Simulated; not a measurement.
# TeV, PBE0: a self-consistent calculation at fixed positions

Program: an electronic-structure code (development build), plane waves with its own PAW datasets. The cell is a known structure type with other elements put in, at an estimated volume. It was generated, and needn't be a real material.

## Input

Lengths are in Å, energies in eV and positions fractional. Keys for the starting density, mixing and convergence are left out.

```yaml
crystal:
  lattice:
    - [0.0, 3.063205, 3.063205]
    - [3.063205, 0.0, 3.063205]
    - [3.063205, 3.063205, 0.0]
  atoms:
    - { symbol: Te, position: [0.25, 0.25, 0.25] }
    - { symbol: V, position: [0.0, 0.0, 0.0], spin: 2.0 }
kpoints:
  mp_grid: { grid: [3, 3, 3], shift: [0, 0, 0] }
magnetization:
  spin_polarized: true
scf:
  occupations: { method: fermi_dirac }
hamiltonian:
  pseudopotentials: { kind: paw }
  xc: pbe0
basis:
  ecutwfc: 420
```

## Result

The hybrid ran on the mesh above. Its free energy and density were then corrected to a 5×5×5 mesh, by adding the change that a PBE run showed between the two meshes.

- Free energy: -9895.5762 eV per cell, -4947.7881 eV per atom (its zero depends on the PAW datasets)
- Valence electrons: 29
- Spin: collinear
- Total spin moment of the cell: about 3.0 μB

Electrons near each atom are the smooth valence density's integral over a sphere (radii in Å: Te 1.40, V 1.40). The spheres may overlap, only waves up to 11 Å⁻¹ are summed, and the values aren't ionic charges. The spin moments are the program's own, from other spheres that don't overlap.

| Atom | Electrons | Spin moment, μB |
|---|---|---|
| Te 1 | 14.36 | -0.10 |
| V 2 | 11.98 | 2.57 |

Long-wave Fourier components of the smooth valence density, as the integral over the cell of the density times exp(-iG·r), in electrons:

| h k l | d, Å | Re | Im |
|---|---|---|---|
| 0 0 1 | 3.537 | 9.25 | -10.7 |
| 0 1 0 | 3.537 | 9.19 | -10.8 |
| 1 0 0 | 3.537 | 9.25 | -10.7 |
| 1 1 1 | 3.537 | 9.19 | 10.8 |
| 0 1 1 | 3.063 | -1.11 | 0.00 |
| 1 0 1 | 3.063 | -1.12 | 0.07 |
| 1 1 0 | 3.063 | -1.11 | 0.00 |
| 1 2 1 | 2.166 | 12.9 | 0.00 |
| 2 1 1 | 2.166 | 12.9 | 0.00 |
| 0 1 -1 | 2.166 | 12.9 | 0.00 |
| 1 0 -1 | 2.166 | 13.0 | 0.00 |
| 1 1 2 | 2.166 | 12.9 | 0.00 |
| 1 -1 0 | 2.166 | 12.9 | 0.00 |
| 1 1 -1 | 1.847 | 5.28 | -5.25 |

This state isn't known to be the ground state. The atoms' spin moments are those before the correction to the finer mesh.
